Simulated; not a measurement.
# Li2B2O4, a composed functional: a self-consistent calculation at fixed positions

Program: an electronic-structure code (development build), plane waves with its own PAW datasets. The cell is disordered. It was generated, and needn't be a real material.

## Input

Lengths are in Å, energies in eV and positions fractional. Keys for the starting density, mixing and convergence are left out.

```yaml
crystal:
  lattice:
    - [4.310779, -0.310128, 0.243414]
    - [-0.704982, 4.063691, -0.600033]
    - [-0.465306, 0.449618, 3.680936]
  atoms:
    - { symbol: Li, position: [0.894561, 0.300962, 0.995772] }
    - { symbol: Li, position: [0.335327, 0.052499, 0.937898] }
    - { symbol: B, position: [0.375043, 0.579833, 0.235703] }
    - { symbol: B, position: [0.758046, 0.509896, 0.487087] }
    - { symbol: O, position: [0.722708, 0.731657, 0.976216] }
    - { symbol: O, position: [0.113243, 0.248738, 0.498509] }
    - { symbol: O, position: [0.197257, 0.617765, 0.668727] }
    - { symbol: O, position: [0.007473, 0.873289, 0.31617] }
kpoints:
  mp_grid: { grid: [4, 5, 5], shift: [0.5, 0.0, 0.5] }
magnetization:
  spin_polarized: false
scf:
  occupations: { method: gaussian, width: 0.2758 }
  lower_state_search: "off"
hamiltonian:
  pseudopotentials: { kind: paw }
  xc: { exchange: r2scan, correlation: pbe }
basis:
  ecutwfc: 500
```

## Result

- Free energy: -2982.0867 eV per cell, -372.7608 eV per atom (its zero depends on the PAW datasets)
- Energy extrapolated to zero smearing: -2982.0381 eV per cell
- Valence electrons: 36
- k-points at the start of the run: 50
- Spin: not polarised

Electrons near each atom are the smooth valence density's integral over a sphere (radii in Å: Li 1.40, B 1.15, O 0.95). The spheres may overlap, only waves up to 11 Å⁻¹ are summed, and the values aren't ionic charges.

| Atom | Electrons |
|---|---|
| Li 1 | 3.49 |
| Li 2 | 3.15 |
| B 3 | 2.58 |
| B 4 | 2.56 |
| O 5 | 5.60 |
| O 6 | 5.66 |
| O 7 | 5.68 |
| O 8 | 5.65 |

Long-wave Fourier components of the smooth valence density, as the integral over the cell of the density times exp(-iG·r), in electrons:

| h k l | d, Å | Re | Im |
|---|---|---|---|
| 1 0 0 | 4.182 | 9.02 | -3.34 |
| 0 1 0 | 4.038 | -2.81 | 5.25 |
| 0 0 1 | 3.725 | -1.87 | -0.39 |
| 1 -1 0 | 3.348 | 5.15 | 1.60 |
| 1 0 -1 | 2.900 | -8.26 | 9.63 |
| 0 1 -1 | 2.770 | 1.45 | 7.26 |
| 0 1 1 | 2.707 | 1.83 | -0.14 |
| 1 0 1 | 2.676 | -2.87 | 4.82 |
| 1 1 0 | 2.601 | -1.59 | -1.20 |
| 1 -1 -1 | 2.548 | 3.15 | 3.22 |
| 1 -1 1 | 2.436 | -2.80 | -6.94 |
| 1 1 -1 | 2.201 | -3.35 | -0.09 |
| 2 0 0 | 2.091 | -2.70 | -3.20 |
| 2 -1 0 | 2.079 | 2.66 | 4.81 |

This state isn't known to be the ground state.
